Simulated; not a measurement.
# Ir4Dy4Si4, PBE: a self-consistent calculation at fixed positions

Program: an electronic-structure code (development build), plane waves with its own PAW datasets. The cell is strained, with displaced atoms. It was generated, and needn't be a real material.

## Input

Lengths are in Å, energies in eV and positions fractional. Keys for the starting density, mixing and convergence are left out.

```yaml
crystal:
  lattice:
    - [6.635698, 0.029505, 0.12408]
    - [0.018148, 4.357416, -0.01135]
    - [0.135396, -0.020135, 7.168128]
  atoms:
    - { symbol: Ir, position: [0.168842, 0.236539, 0.059985] }
    - { symbol: Ir, position: [0.340784, 0.756, 0.55631] }
    - { symbol: Ir, position: [0.656668, 0.249299, 0.435881] }
    - { symbol: Ir, position: [0.836256, 0.753372, 0.941515] }
    - { symbol: Dy, position: [0.014139, 0.24942, 0.683033] }
    - { symbol: Dy, position: [0.503548, 0.742353, 0.189185] }
    - { symbol: Dy, position: [0.505611, 0.242776, 0.823432] }
    - { symbol: Dy, position: [0.003501, 0.747562, 0.312312] }
    - { symbol: Si, position: [0.262665, 0.247972, 0.366667] }
    - { symbol: Si, position: [0.234779, 0.761991, 0.858563] }
    - { symbol: Si, position: [0.754286, 0.263328, 0.13123] }
    - { symbol: Si, position: [0.740907, 0.750718, 0.640395] }
kpoints:
  mp_grid: { grid: [3, 4, 3], shift: [0.0, 0.5, 0.0] }
magnetization:
  spin_polarized: false
scf:
  occupations: { method: fermi_dirac }
  lower_state_search: "off"
hamiltonian:
  pseudopotentials: { kind: paw }
  xc: pbe
basis:
  ecutwfc: 420
```

## Result

- Free energy: -92700.6351 eV per cell, -7725.0529 eV per atom (its zero depends on the PAW datasets)
- Energy extrapolated to zero smearing: -92699.2151 eV per cell
- Valence electrons: 164
- k-points at the start of the run: 18
- Spin: not polarised

Electrons near each atom are the smooth valence density's integral over a sphere (radii in Å: Ir 1.40, Dy 1.40, Si 1.40). The spheres may overlap, only waves up to 11 Å⁻¹ are summed, and the values aren't ionic charges.

| Atom | Electrons |
|---|---|
| Ir 1 | 16.13 |
| Ir 2 | 16.15 |
| Ir 3 | 16.10 |
| Ir 4 | 16.16 |
| Dy 5 | 18.12 |
| Dy 6 | 18.19 |
| Dy 7 | 18.15 |
| Dy 8 | 18.11 |
| Si 9 | 3.78 |
| Si 10 | 3.80 |
| Si 11 | 3.82 |
| Si 12 | 3.70 |

Long-wave Fourier components of the smooth valence density, as its integral over the cell times exp(-iG·r), in electrons:

| h k l | d, Å | Re | Im |
|---|---|---|---|
| 0 0 1 | 7.164 | 0.59 | -1.42 |
| 1 0 0 | 6.632 | -1.47 | -1.31 |
| 1 0 1 | 4.961 | 1.57 | 2.49 |
| 1 0 -1 | 4.778 | 0.15 | 0.53 |
| 0 1 0 | 4.357 | 1.74 | 0.01 |
| 0 1 -1 | 3.732 | -29.5 | -2.40 |
| 0 1 1 | 3.713 | 31.0 | 0.75 |
| 1 1 0 | 3.656 | -1.18 | -0.57 |
| 1 -1 0 | 3.627 | 1.62 | -1.99 |
| 0 0 2 | 3.582 | -5.53 | 1.60 |
| 2 0 0 | 3.316 | 28.6 | -4.53 |
| 1 1 1 | 3.278 | -29.2 | -0.78 |
| 1 -1 1 | 3.269 | 30.1 | -2.25 |
| 1 1 -1 | 3.236 | -29.5 | 3.20 |

This state isn't known to be the ground state.
